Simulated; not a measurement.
# N2, revPBE0: a self-consistent calculation at fixed positions

Program: an electronic-structure code (development build), plane waves with its own PAW datasets. The system is an isolated atom, molecule or cluster in a periodic box.

## Input

Lengths are in Å, energies in eV and positions fractional. Keys for the starting density, mixing and convergence are left out.

```yaml
crystal:
  lattice:
    - [9.231514, 0.0, 0.0]
    - [0.0, 9.340541, 0.0]
    - [0.0, 0.0, 9.415697]
  atoms:
    - { symbol: "N", position: [0.460624254, 0.515292979, 0.548131856], spin: 1.0 }
    - { symbol: "N", position: [0.539375746, 0.484707021, 0.451868144], spin: 1.0 }
kpoints:
  mp_grid: { grid: [1, 1, 1], shift: [0, 0, 0] }
magnetization:
  spin_polarized: true
scf:
  occupations: { method: fermi_dirac }
hamiltonian:
  pseudopotentials: { kind: paw }
  xc: revpbe0
basis:
  ecutwfc: 420
```

## Result

- Free energy: -769.0931 eV per cell, -384.5466 eV per atom (its zero depends on the PAW datasets)
- Valence electrons: 10
- k-points at the start of the run: 1
- Spin: collinear, with every site's spin moment under 0.01 μB

Electrons near each atom are the smooth valence density's integral over a sphere (radii in Å: N 1.02). The spheres may overlap, only waves up to 11 Å⁻¹ are summed, and the values aren't ionic charges.

| Atom | Electrons |
|---|---|
| N 1 | 5.18 |
| N 2 | 5.18 |

Long-wave Fourier components of the smooth valence density, as its integral over the cell times exp(-iG·r), in electrons:

| h k l | d, Å | Re | Im |
|---|---|---|---|
| 0 0 1 | 9.416 | -9.07 | 0.00 |
| 0 1 0 | 9.341 | -9.48 | 0.00 |
| 1 0 0 | 9.232 | -9.21 | 0.00 |
| 0 1 1 | 6.631 | 8.33 | 0.00 |
| 0 1 -1 | 6.631 | 8.88 | 0.00 |
| 1 0 1 | 6.592 | 9.06 | 0.00 |
| 1 0 -1 | 6.592 | 7.66 | 0.00 |
| 1 1 0 | 6.566 | 8.96 | 0.00 |
| 1 -1 0 | 6.566 | 8.51 | 0.00 |
| 1 1 1 | 5.386 | -8.55 | 0.00 |
| 1 1 -1 | 5.386 | -7.73 | 0.00 |
| 1 -1 1 | 5.386 | -8.66 | 0.00 |
| 1 -1 -1 | 5.386 | -6.81 | 0.00 |
| 0 0 2 | 4.708 | 6.74 | 0.00 |

This state isn't known to be the ground state.
